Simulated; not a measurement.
# O4Se2In2, r2SCAN: a self-consistent calculation at fixed positions

Program: an electronic-structure code (development build), plane waves with its own PAW datasets. The cell is a known structure type with other elements put in, at an estimated volume. It was generated, and needn't be a real material.

## Input

Lengths are in Å, energies in eV and positions fractional. Keys for the starting density, mixing and convergence are left out.

```yaml
crystal:
  lattice:
    - [1.768667, 3.063418, 0.0]
    - [-1.768667, 3.063418, 0.0]
    - [0.0, 0.0, 13.285128]
  atoms:
    - { symbol: O, position: [0.3333, 0.3334, 0.0841] }
    - { symbol: O, position: [0.6666, 0.6667, 0.5841] }
    - { symbol: O, position: [0.3333, 0.3334, 0.4159] }
    - { symbol: O, position: [0.6667, 0.6667, 0.9159] }
    - { symbol: Se, position: [0.3333, 0.3334, 0.25] }
    - { symbol: Se, position: [0.6666, 0.6667, 0.75] }
    - { symbol: In, position: [0.0, 0.0, 0.0] }
    - { symbol: In, position: [0.0, 0.0, 0.5] }
kpoints:
  mp_grid: { grid: [6, 6, 2], shift: [0.0, 0.0, 0.5] }
magnetization:
  spin_polarized: false
scf:
  occupations: { method: cold, width: 0.045 }
  lower_state_search: "off"
hamiltonian:
  pseudopotentials: { kind: paw }
  xc: r2scan
basis:
  ecutwfc: 500
```

## Result

- Free energy: -24450.5712 eV per cell, -3056.3214 eV per atom (its zero depends on the PAW datasets)
- Energy extrapolated to zero smearing: -24450.5699 eV per cell
- Valence electrons: 82
- k-points at the start of the run: 36
- Spin: not polarised

Electrons near each atom are the smooth valence density's integral over a sphere (radii in Å: O 0.95, Se 1.40, In 1.40). The spheres may overlap, only waves up to 11 Å⁻¹ are summed, and the values aren't ionic charges.

| Atom | Electrons |
|---|---|
| O 1 | 5.56 |
| O 2 | 5.56 |
| O 3 | 5.56 |
| O 4 | 5.56 |
| Se 5 | 14.58 |
| Se 6 | 14.58 |
| In 7 | 11.20 |
| In 8 | 11.20 |

Long-wave Fourier components of the smooth valence density, as its integral over the cell times exp(-iG·r), in electrons:

| h k l | d, Å | Re | Im |
|---|---|---|---|
| 0 0 2 | 6.643 | 4.47 | 0.00 |
| 0 0 4 | 3.321 | 29.7 | 0.00 |
| 0 1 0 | 3.063 | -4.67 | 0.01 |
| 1 0 0 | 3.063 | -4.67 | 0.00 |
| 1 1 0 | 3.063 | -4.66 | 0.00 |
| 0 1 1 | 2.985 | -26.1 | 0.01 |
| 0 1 -1 | 2.985 | 26.1 | -0.01 |
| 1 0 1 | 2.985 | -26.1 | -0.01 |
| 1 0 -1 | 2.985 | 26.1 | 0.01 |
| 1 1 1 | 2.985 | 26.1 | 0.00 |
| 1 1 -1 | 2.985 | -26.1 | 0.00 |
| 0 1 2 | 2.782 | 20.0 | 0.00 |
| 0 1 -2 | 2.782 | 20.0 | 0.00 |
| 1 0 2 | 2.782 | 20.0 | 0.00 |

This state isn't known to be the ground state.
